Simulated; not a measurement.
# La2Hg4Ir4, PBE: a self-consistent calculation at fixed positions

Program: an electronic-structure code (development build), plane waves with its own PAW datasets. The cell is a known structure type with other elements put in, at an estimated volume. It was generated, and needn't be a real material.

## Input

Lengths are in Å, energies in eV and positions fractional. Keys for the starting density, mixing and convergence are left out.

```yaml
crystal:
  lattice:
    - [0.0, 5.501936, 3.526177]
    - [0.0, -5.501936, 3.526177]
    - [6.273635, 0.0, -3.526177]
  atoms:
    - { symbol: La, position: [0.0, 0.0, 0.0] }
    - { symbol: La, position: [0.75, 0.25, 0.5] }
    - { symbol: Hg, position: [0.323, 0.677, 0.0] }
    - { symbol: Hg, position: [0.677, 0.323, 0.0] }
    - { symbol: Hg, position: [0.427, 0.573, 0.5] }
    - { symbol: Hg, position: [0.073, 0.927, 0.5] }
    - { symbol: Ir, position: [0.3698, 0.3698, 0.7396] }
    - { symbol: Ir, position: [0.6302, 0.6302, 0.2604] }
    - { symbol: Ir, position: [0.3802, 0.8802, 0.7604] }
    - { symbol: Ir, position: [0.1198, 0.6198, 0.2396] }
kpoints:
  mp_grid: { grid: [4, 4, 3], shift: [0.5, 0.5, 0.0] }
magnetization:
  spin_polarized: false
scf:
  occupations: { method: fermi_dirac }
  lower_state_search: "off"
hamiltonian:
  pseudopotentials: { kind: paw }
  xc: pbe
basis:
  ecutwfc: 420
```

## Result

- Free energy: -115488.6910 eV per cell, -11548.8691 eV per atom (its zero depends on the PAW datasets)
- Energy extrapolated to zero smearing: -115488.5756 eV per cell
- Valence electrons: 170
- k-points at the start of the run: 16
- Spin: not polarised

Electrons near each atom are the smooth valence density's integral over a sphere (radii in Å: La 1.40, Hg 1.40, Ir 1.40). The spheres may overlap, only waves up to 11 Å⁻¹ are summed, and the values aren't ionic charges.

| Atom | Electrons |
|---|---|
| La 1 | 8.01 |
| La 2 | 8.01 |
| Hg 3 | 19.10 |
| Hg 4 | 19.10 |
| Hg 5 | 19.10 |
| Hg 6 | 19.10 |
| Ir 7 | 16.12 |
| Ir 8 | 16.12 |
| Ir 9 | 16.12 |
| Ir 10 | 16.12 |

Long-wave Fourier components of the smooth valence density, as its integral over the cell times exp(-iG·r), in electrons:

| h k l | d, Å | Re | Im |
|---|---|---|---|
| 0 1 0 | 5.367 | -27.1 | 27.1 |
| 0 1 -1 | 5.367 | -27.1 | -27.1 |
| 1 0 0 | 5.367 | -27.1 | -27.1 |
| 1 0 -1 | 5.367 | -27.1 | 27.1 |
| 1 -1 1 | 4.136 | -28.8 | 0.00 |
| 1 -1 -1 | 4.136 | -28.8 | 0.00 |
| 0 1 1 | 3.419 | 10.0 | 10.0 |
| 0 1 -2 | 3.419 | 10.0 | -10.0 |
| 1 0 1 | 3.419 | 10.0 | -10.0 |
| 1 0 -2 | 3.419 | 10.0 | 10.0 |
| 1 -2 0 | 3.150 | 15.4 | -15.4 |
| 1 -2 1 | 3.150 | 15.4 | 15.4 |
| 2 -1 0 | 3.150 | 15.4 | -15.4 |
| 2 -1 -1 | 3.150 | 15.4 | 15.4 |

This state isn't known to be the ground state.
